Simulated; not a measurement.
# TmB2Co3Ni2F4, a composed functional: a self-consistent calculation at fixed positions

Program: an electronic-structure code (development build), plane waves with its own PAW datasets. The cell is a stack of two films. It was generated, and needn't be a real material.

## Input

Lengths are in Å, energies in eV and positions fractional. Keys for the starting density, mixing and convergence are left out.

```yaml
crystal:
  lattice:
    - [3.219838, 0.013204, -0.001746]
    - [0.020859, 4.884362, 0.025677]
    - [-0.00559, 0.052031, 10.037581]
  atoms:
    - { symbol: Tm, position: [0.102798, 0.310465, 0.377686] }
    - { symbol: B, position: [0.111591, 0.311619, 0.069564] }
    - { symbol: B, position: [0.084314, 0.77926, 0.228307] }
    - { symbol: Co, position: [0.650569, 0.532695, 0.153575] }
    - { symbol: Co, position: [0.637445, 0.799891, 0.371408] }
    - { symbol: Co, position: [0.584915, 0.033562, 0.140593] }
    - { symbol: Ni, position: [0.557634, 0.285387, 0.682403] }
    - { symbol: Ni, position: [0.086311, 0.731158, 0.918792] }
    - { symbol: F, position: [0.547262, 0.586671, 0.807203] }
    - { symbol: F, position: [0.008165, 0.096895, 0.76568] }
    - { symbol: F, position: [0.564584, 0.963507, 0.539628] }
    - { symbol: F, position: [0.014796, 0.461722, 0.586192] }
kpoints:
  mp_grid: { grid: [6, 4, 2], shift: [0.0, 0.5, 0.0] }
magnetization:
  spin_polarized: false
scf:
  occupations: { method: fermi_dirac }
  lower_state_search: "off"
hamiltonian:
  pseudopotentials: { kind: paw }
  xc:
    exchange: { pbe: { weight: 1.0, kappa: 1.058, mu: 0.1138 } }
    correlation: { pbe: { weight: 1.0, beta: 0.0414 } }
basis:
  ecutwfc: 420
```

## Result

- Free energy: -43167.5940 eV per cell, -3597.2995 eV per atom (its zero depends on the PAW datasets)
- Energy extrapolated to zero smearing: -43167.1504 eV per cell
- Valence electrons: 144
- k-points at the start of the run: 24
- Spin: not polarised

Electrons near each atom are the smooth valence density's integral over a sphere (radii in Å: Tm 1.40, B 1.15, Co 1.39, Ni 1.38, F 0.96). The spheres may overlap, only waves up to 11 Å⁻¹ are summed, and the values aren't ionic charges.

| Atom | Electrons |
|---|---|
| Tm 1 | 20.95 |
| B 2 | 2.49 |
| B 3 | 2.82 |
| Co 4 | 17.10 |
| Co 5 | 16.95 |
| Co 6 | 16.82 |
| Ni 7 | 17.70 |
| Ni 8 | 17.12 |
| F 9 | 6.67 |
| F 10 | 6.65 |
| F 11 | 6.66 |
| F 12 | 6.69 |

Long-wave Fourier components of the smooth valence density, as its integral over the cell times exp(-iG·r), in electrons:

| h k l | d, Å | Re | Im |
|---|---|---|---|
| 0 0 1 | 10.037 | -5.78 | -14.5 |
| 0 0 2 | 5.019 | -13.8 | 1.69 |
| 0 1 0 | 4.884 | -8.60 | -3.69 |
| 0 1 1 | 4.410 | 6.26 | 18.3 |
| 0 1 -1 | 4.374 | -6.45 | 24.7 |
| 0 1 2 | 3.519 | -19.0 | 12.8 |
| 0 1 -2 | 3.482 | 25.9 | 15.8 |
| 0 0 3 | 3.346 | 0.24 | -18.9 |
| 1 0 0 | 3.220 | -12.1 | 16.4 |
| 1 0 -1 | 3.067 | -9.59 | -6.17 |
| 1 0 1 | 3.065 | 11.0 | 6.40 |
| 0 1 3 | 2.774 | -27.3 | -19.9 |
| 0 1 -3 | 2.747 | 18.9 | -10.5 |
| 1 0 -2 | 2.711 | -7.35 | -44.7 |

This state isn't known to be the ground state.
